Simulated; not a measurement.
# CrPO4, ωPBEh: a self-consistent calculation at fixed positions

Program: an electronic-structure code (development build), plane waves with its own PAW datasets. The cell is a known structure type with other elements put in, at an estimated volume. It was generated, and needn't be a real material.

## Input

Lengths are in Å, energies in eV and positions fractional. Keys for the starting density, mixing and convergence are left out.

```yaml
crystal:
  lattice:
    - [-2.43582561, 2.43582561, 3.31473187]
    - [2.43582561, -2.43582561, 3.31473187]
    - [2.43582561, 2.43582561, -3.31473187]
  atoms:
    - { symbol: Cr, position: [0.0, 0.0, 0.0], spin: 3.0 }
    - { symbol: P, position: [0.25, 0.75, 0.5] }
    - { symbol: O, position: [0.368, 0.3899, 0.4979] }
    - { symbol: O, position: [0.6101, 0.108, 0.9781] }
    - { symbol: O, position: [0.892, 0.8701, 0.5021] }
    - { symbol: O, position: [0.1299, 0.632, 0.0219] }
kpoints:
  mp_grid: { grid: [5, 5, 5], shift: [0, 0, 0] }
magnetization:
  spin_polarized: true
scf:
  occupations: { method: fermi_dirac }
hamiltonian:
  pseudopotentials: { kind: paw }
  xc: wpbeh
basis:
  ecutwfc: 420
```

## Result

- Free energy: -6401.3166 eV per cell, -1066.8861 eV per atom (its zero depends on the PAW datasets)
- Energy extrapolated to zero smearing: -6401.3166 eV per cell
- Valence electrons: 43
- k-points at the start of the run: 21
- Spin: collinear
- Total spin moment of the cell: about 3.0 μB

Electrons near each atom are the smooth valence density's integral over a sphere (radii in Å: Cr 1.40, P 1.39, O 0.95). The spheres may overlap, only waves up to 11 Å⁻¹ are summed, and the values aren't ionic charges. The spin moments are the program's own, from other spheres that don't overlap.

| Atom | Electrons | Spin moment, μB |
|---|---|---|
| Cr 1 | 13.82 | 2.37 |
| P 2 | 5.48 | 0.02 |
| O 3 | 5.63 | 0.04 |
| O 4 | 5.62 | -0.03 |
| O 5 | 5.63 | 0.04 |
| O 6 | 5.62 | -0.03 |

Long-wave Fourier components of the smooth valence density, as its integral over the cell times exp(-iG·r), in electrons:

| h k l | d, Å | Re | Im |
|---|---|---|---|
| 0 1 0 | 3.926 | 10.6 | 3.34 |
| 0 1 -1 | 3.926 | 10.6 | -3.28 |
| 1 0 0 | 3.926 | 10.6 | -3.28 |
| 1 0 -1 | 3.926 | 10.6 | 3.34 |
| 0 0 1 | 3.445 | 8.00 | 0.00 |
| 1 -1 0 | 3.445 | 8.13 | 0.00 |
| 1 1 -1 | 3.315 | 6.74 | 0.02 |
| 1 -1 1 | 2.436 | -6.13 | 0.00 |
| 1 -1 -1 | 2.436 | -6.15 | 0.00 |
| 0 2 -1 | 2.389 | 8.66 | -14.7 |
| 1 1 0 | 2.389 | 8.63 | 14.7 |
| 1 1 -2 | 2.389 | 8.63 | 14.7 |
| 2 0 -1 | 2.389 | 8.66 | -14.7 |
| 0 1 1 | 2.070 | 8.09 | 0.52 |

This state isn't known to be the ground state. A hybrid can settle in a wrong state on a partly filled d or f shell, so these values are doubtful.
